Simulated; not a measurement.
# S8Dy4Cu4, PBE: a self-consistent calculation at fixed positions

Program: an electronic-structure code (development build), plane waves with its own PAW datasets. The cell is a slab in vacuum. It was generated, and needn't be a real material.

## Input

Lengths are in Å, energies in eV and positions fractional. Keys for the starting density, mixing and convergence are left out.

```yaml
crystal:
  lattice:
    - [4.154017, 0.0, 0.0]
    - [0.011901, -13.089835, 0.0]
    - [0.0, 0.0, 18.673927]
  atoms:
    - { symbol: S, position: [0.260064, 0.282606, 0.252062] }
    - { symbol: S, position: [0.752018, 0.184092, 0.09525] }
    - { symbol: S, position: [0.186199, 0.795829, 0.27743] }
    - { symbol: S, position: [0.73081, 0.694486, 0.094781] }
    - { symbol: S, position: [0.255122, 0.461479, 0.113786] }
    - { symbol: S, position: [0.710104, 0.009883, 0.275434] }
    - { symbol: S, position: [0.177039, 0.953651, 0.112594] }
    - { symbol: S, position: [0.707825, 0.536479, 0.272508] }
    - { symbol: Dy, position: [0.268005, 0.122077, 0.013136] }
    - { symbol: Dy, position: [0.764324, 0.351133, 0.183555] }
    - { symbol: Dy, position: [0.273027, 0.620462, 0.199033] }
    - { symbol: Dy, position: [0.788146, 0.865598, 0.031203] }
    - { symbol: Cu, position: [0.255482, 0.463569, 0.307062] }
    - { symbol: Cu, position: [0.817312, 0.062075, 0.164489] }
    - { symbol: Cu, position: [0.273003, 0.933138, 0.233976] }
    - { symbol: Cu, position: [0.669526, 0.555254, 0.038525] }
kpoints:
  mp_grid: { grid: [4, 2, 1], shift: [0.0, 0.5, 0.0] }
magnetization:
  spin_polarized: false
scf:
  occupations: { method: fermi_dirac }
  lower_state_search: "off"
hamiltonian:
  pseudopotentials: { kind: paw }
  xc: pbe
basis:
  ecutwfc: 420
```

## Result

- Free energy: -76134.4771 eV per cell, -4758.4048 eV per atom (its zero depends on the PAW datasets)
- Energy extrapolated to zero smearing: -76132.8559 eV per cell
- Valence electrons: 204
- k-points at the start of the run: 4
- Spin: not polarised

Electrons near each atom are the smooth valence density's integral over a sphere (radii in Å: S 1.32, Dy 1.40, Cu 1.40). The spheres may overlap, only waves up to 11 Å⁻¹ are summed, and the values aren't ionic charges.

| Atom | Electrons |
|---|---|
| S 1 | 5.29 |
| S 2 | 5.58 |
| S 3 | 5.35 |
| S 4 | 5.47 |
| S 5 | 5.32 |
| S 6 | 5.21 |
| S 7 | 5.48 |
| S 8 | 5.44 |
| Dy 9 | 17.88 |
| Dy 10 | 17.90 |
| Dy 11 | 17.91 |
| Dy 12 | 17.96 |
| Cu 13 | 18.36 |
| Cu 14 | 18.89 |
| Cu 15 | 18.93 |
| Cu 16 | 18.34 |

Long-wave Fourier components of the smooth valence density, as the integral over the cell of the density times exp(-iG·r), in electrons:

| h k l | d, Å | Re | Im |
|---|---|---|---|
| 0 0 1 | 18.674 | 91.9 | -137 |
| 0 1 0 | 13.090 | 0.68 | 2.68 |
| 0 1 1 | 10.719 | 16.7 | 11.5 |
| 0 1 -1 | 10.719 | 16.6 | -5.87 |
| 0 0 2 | 9.337 | -31.9 | -67.9 |
| 0 1 2 | 7.601 | 15.0 | -7.65 |
| 0 1 -2 | 7.601 | 16.6 | 16.2 |
| 0 2 0 | 6.545 | 50.5 | -3.67 |
| 0 0 3 | 6.225 | 5.93 | 13.9 |
| 0 2 1 | 6.176 | 21.1 | -58.1 |
| 0 2 -1 | 6.176 | 3.26 | 18.5 |
| 0 1 3 | 5.621 | -5.02 | 7.86 |
| 0 1 -3 | 5.621 | -6.82 | 12.8 |
| 0 2 2 | 5.359 | -31.4 | -30.1 |

This state isn't known to be the ground state. Spin polarisation was switched off, and a magnetic state may lie much lower.
